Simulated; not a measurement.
# Hf4Fe4Te8, LDA: a self-consistent calculation at fixed positions

Program: an electronic-structure code (development build), plane waves with its own PAW datasets. The cell is a known structure type with other elements put in, then strained and with its atoms displaced. It was generated, and needn't be a real material.

## Input

Lengths are in Å, energies in eV and positions fractional. Keys for the starting density, mixing and convergence are left out.

```yaml
crystal:
  lattice:
    - [7.951541, -0.074923, -0.135753]
    - [-0.068464, 7.433509, -0.04767]
    - [-0.106982, -0.041111, 6.20513]
  atoms:
    - { symbol: Hf, position: [0.828239, 0.485614, 0.982886] }
    - { symbol: Hf, position: [0.727223, 0.51018, 0.457751] }
    - { symbol: Hf, position: [0.184972, 0.494912, 0.054094] }
    - { symbol: Hf, position: [0.307786, 0.504539, 0.480158] }
    - { symbol: Fe, position: [0.980837, 0.35655, 0.652188] }
    - { symbol: Fe, position: [0.507319, 0.616016, 0.14439] }
    - { symbol: Fe, position: [0.02357, 0.607888, 0.374728] }
    - { symbol: Fe, position: [0.510786, 0.379338, 0.898771] }
    - { symbol: Te, position: [0.713291, 0.148702, 0.699187] }
    - { symbol: Te, position: [0.769982, 0.817304, 0.214358] }
    - { symbol: Te, position: [0.24288, 0.841226, 0.199774] }
    - { symbol: Te, position: [0.244742, 0.175192, 0.712857] }
    - { symbol: Te, position: [0.958658, 0.749839, 0.759802] }
    - { symbol: Te, position: [0.508562, 0.272676, 0.238749] }
    - { symbol: Te, position: [0.985961, 0.272691, 0.250368] }
    - { symbol: Te, position: [0.501607, 0.709192, 0.726316] }
kpoints:
  mp_grid: { grid: [3, 3, 3], shift: [0.5, 0.5, 0.5] }
magnetization:
  spin_polarized: false
scf:
  occupations: { method: gaussian, width: 0.0439 }
  lower_state_search: "off"
hamiltonian:
  pseudopotentials: { kind: paw }
  xc: lda
basis:
  ecutwfc: 420
```

## Result

- Free energy: -134208.3558 eV per cell, -8388.0222 eV per atom (its zero depends on the PAW datasets)
- Energy extrapolated to zero smearing: -134208.3464 eV per cell
- Valence electrons: 296
- k-points at the start of the run: 14
- Spin: not polarised

Electrons near each atom are the smooth valence density's integral over a sphere (radii in Å: Hf 1.40, Fe 1.40, Te 1.40). The spheres may overlap, only waves up to 11 Å⁻¹ are summed, and the values aren't ionic charges.

| Atom | Electrons |
|---|---|
| Hf 1 | 24.39 |
| Hf 2 | 24.29 |
| Hf 3 | 24.32 |
| Hf 4 | 24.30 |
| Fe 5 | 15.98 |
| Fe 6 | 16.03 |
| Fe 7 | 16.21 |
| Fe 8 | 16.13 |
| Te 9 | 14.09 |
| Te 10 | 14.23 |
| Te 11 | 14.16 |
| Te 12 | 14.15 |
| Te 13 | 14.19 |
| Te 14 | 14.39 |
| Te 15 | 14.42 |
| Te 16 | 14.28 |

Long-wave Fourier components of the smooth valence density, as its integral over the cell times exp(-iG·r), in electrons:

| h k l | d, Å | Re | Im |
|---|---|---|---|
| 1 0 0 | 7.947 | 7.93 | 7.23 |
| 0 1 0 | 7.432 | -118 | -2.74 |
| 0 0 1 | 6.202 | 1.12 | -15.7 |
| 1 -1 0 | 5.480 | -3.70 | -1.84 |
| 1 1 0 | 5.378 | -5.21 | -0.99 |
| 1 0 -1 | 4.973 | 4.11 | -0.01 |
| 1 0 1 | 4.809 | -14.5 | -1.00 |
| 0 1 -1 | 4.794 | -22.3 | -14.5 |
| 0 1 1 | 4.730 | 19.3 | 21.0 |
| 1 -1 -1 | 4.135 | -4.52 | -10.2 |
| 1 1 -1 | 4.131 | -6.99 | 6.10 |
| 1 -1 1 | 4.079 | 0.79 | -4.17 |
| 1 1 1 | 3.998 | 5.40 | -2.85 |
| 2 0 0 | 3.974 | -8.58 | 8.42 |

This state isn't known to be the ground state.
